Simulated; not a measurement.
# Cd2Pd2, r2SCAN: a self-consistent calculation at fixed positions

Program: an electronic-structure code (development build), plane waves with its own PAW datasets. The cell is disordered. It was generated, and needn't be a real material.

## Input

Lengths are in Å, energies in eV and positions fractional. Keys for the starting density, mixing and convergence are left out.

```yaml
crystal:
  lattice:
    - [4.230853, -0.290536, 1.150593]
    - [-0.845425, 4.109365, -0.067596]
    - [0.090812, -0.015044, 4.256528]
  atoms:
    - { symbol: Cd, position: [0.678915, 0.422653, 0.487616] }
    - { symbol: Cd, position: [0.265133, 0.806835, 0.525066] }
    - { symbol: Pd, position: [0.699676, 0.939631, 0.871861] }
    - { symbol: Pd, position: [0.190058, 0.229118, 0.111651] }
kpoints:
  mp_grid: { grid: [5, 5, 5], shift: [0.0, 0.5, 0.0] }
magnetization:
  spin_polarized: false
scf:
  occupations: { method: fermi_dirac }
  lower_state_search: "off"
hamiltonian:
  pseudopotentials: { kind: paw }
  xc: r2scan
basis:
  ecutwfc: 500
```

## Result

- Free energy: -30508.1830 eV per cell, -7627.0457 eV per atom (its zero depends on the PAW datasets)
- Energy extrapolated to zero smearing: -30508.1609 eV per cell
- Valence electrons: 76
- k-points at the start of the run: 63
- Spin: not polarised

Electrons near each atom are the smooth valence density's integral over a sphere (radii in Å: Cd 1.40, Pd 1.40). The spheres may overlap, only waves up to 11 Å⁻¹ are summed, and the values aren't ionic charges.

| Atom | Electrons |
|---|---|
| Cd 1 | 18.94 |
| Cd 2 | 18.95 |
| Pd 3 | 17.37 |
| Pd 4 | 17.30 |

Long-wave Fourier components of the smooth valence density, as its integral over the cell times exp(-iG·r), in electrons:

| h k l | d, Å | Re | Im |
|---|---|---|---|
| 0 0 1 | 4.078 | -10.9 | 2.33 |
| 1 0 0 | 4.062 | -7.54 | -1.19 |
| 0 1 0 | 4.042 | 6.46 | -1.30 |
| 1 0 1 | 3.407 | -4.77 | -5.12 |
| 1 -1 0 | 3.347 | -1.39 | -2.40 |
| 0 1 1 | 2.952 | 2.75 | -3.47 |
| 1 -1 1 | 2.870 | 14.9 | 17.7 |
| 0 1 -1 | 2.796 | 27.3 | -19.4 |
| 1 1 0 | 2.545 | 4.95 | -9.43 |
| 1 0 -1 | 2.537 | 17.1 | 4.89 |
| 1 1 1 | 2.402 | -37.4 | 14.9 |
| 1 -1 -1 | 2.374 | 24.0 | 29.1 |
| 1 0 2 | 2.076 | -23.4 | -7.70 |
| 2 0 1 | 2.070 | 5.66 | -3.46 |

This state isn't known to be the ground state.
